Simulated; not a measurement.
# Sb4YClPb2, a composed functional: a self-consistent calculation at fixed positions

Program: an electronic-structure code (development build), plane waves with its own PAW datasets. The cell is a known structure type with other elements put in, at an estimated volume. It was generated, and needn't be a real material.

## Input

Lengths are in Å, energies in eV and positions fractional. Keys for the starting density, mixing and convergence are left out.

```yaml
crystal:
  lattice:
    - [4.415853, 0.0, 0.0]
    - [0.0, 4.415853, 0.0]
    - [0.0, 0.0, 10.192725]
  atoms:
    - { symbol: Sb, position: [0.5, 0.0, 0.846] }
    - { symbol: Sb, position: [0.0, 0.5, 0.846] }
    - { symbol: Sb, position: [0.5, 0.0, 0.154] }
    - { symbol: Sb, position: [0.0, 0.5, 0.154] }
    - { symbol: "Y", position: [0.0, 0.0, 0.0] }
    - { symbol: Cl, position: [0.0, 0.0, 0.5] }
    - { symbol: Pb, position: [0.5, 0.5, 0.7193] }
    - { symbol: Pb, position: [0.5, 0.5, 0.2807] }
kpoints:
  mp_grid: { grid: [3, 3, 1], shift: [0, 0, 0] }
magnetization:
  spin_polarized: false
scf:
  occupations: { method: fermi_dirac, width: 0.0103 }
hamiltonian:
  pseudopotentials: { kind: paw }
  xc:
    exchange: pbe
    correlation: pbe
    exx: { coeff: 0.137, omega: 0.198 }
basis:
  ecutwfc: 420
```

## Result

The hybrid ran on the mesh above. Its free energy and density were then corrected to a 4×4×2 mesh, by adding the change that a PBE run showed between the two meshes.

- Free energy: -54683.1369 eV per cell, -6835.3921 eV per atom (its zero depends on the PAW datasets)
- Valence electrons: 106
- k-points at the start of the run: 3
- Spin: not polarised

Electrons near each atom are the smooth valence density's integral over a sphere (radii in Å: Sb 1.40, Y 1.40, Cl 1.28, Pb 1.40). The spheres may overlap, only waves up to 11 Å⁻¹ are summed, and the values aren't ionic charges.

| Atom | Electrons |
|---|---|
| Sb 1 | 13.64 |
| Sb 2 | 13.64 |
| Sb 3 | 13.64 |
| Sb 4 | 13.64 |
| Y 5 | 9.75 |
| Cl 6 | 6.13 |
| Pb 7 | 12.48 |
| Pb 8 | 12.48 |

Long-wave Fourier components of the smooth valence density, as its integral over the cell times exp(-iG·r), in electrons:

| h k l | d, Å | Re | Im |
|---|---|---|---|
| 0 0 1 | 10.193 | 30.6 | 0.00 |
| 0 0 2 | 5.096 | -23.4 | 0.00 |
| 0 1 0 | 4.416 | -7.27 | 0.00 |
| 1 0 0 | 4.416 | -7.27 | 0.00 |
| 0 1 1 | 4.052 | 5.86 | 0.00 |
| 0 1 -1 | 4.052 | 5.86 | 0.00 |
| 1 0 1 | 4.052 | 5.86 | 0.00 |
| 1 0 -1 | 4.052 | 5.86 | 0.00 |
| 0 0 3 | 3.398 | -27.0 | 0.00 |
| 0 1 2 | 3.337 | 25.5 | 0.00 |
| 0 1 -2 | 3.337 | 25.5 | 0.00 |
| 1 0 2 | 3.337 | 25.5 | 0.00 |
| 1 0 -2 | 3.337 | 25.5 | 0.00 |
| 1 1 0 | 3.123 | -12.0 | 0.00 |

This state isn't known to be the ground state.
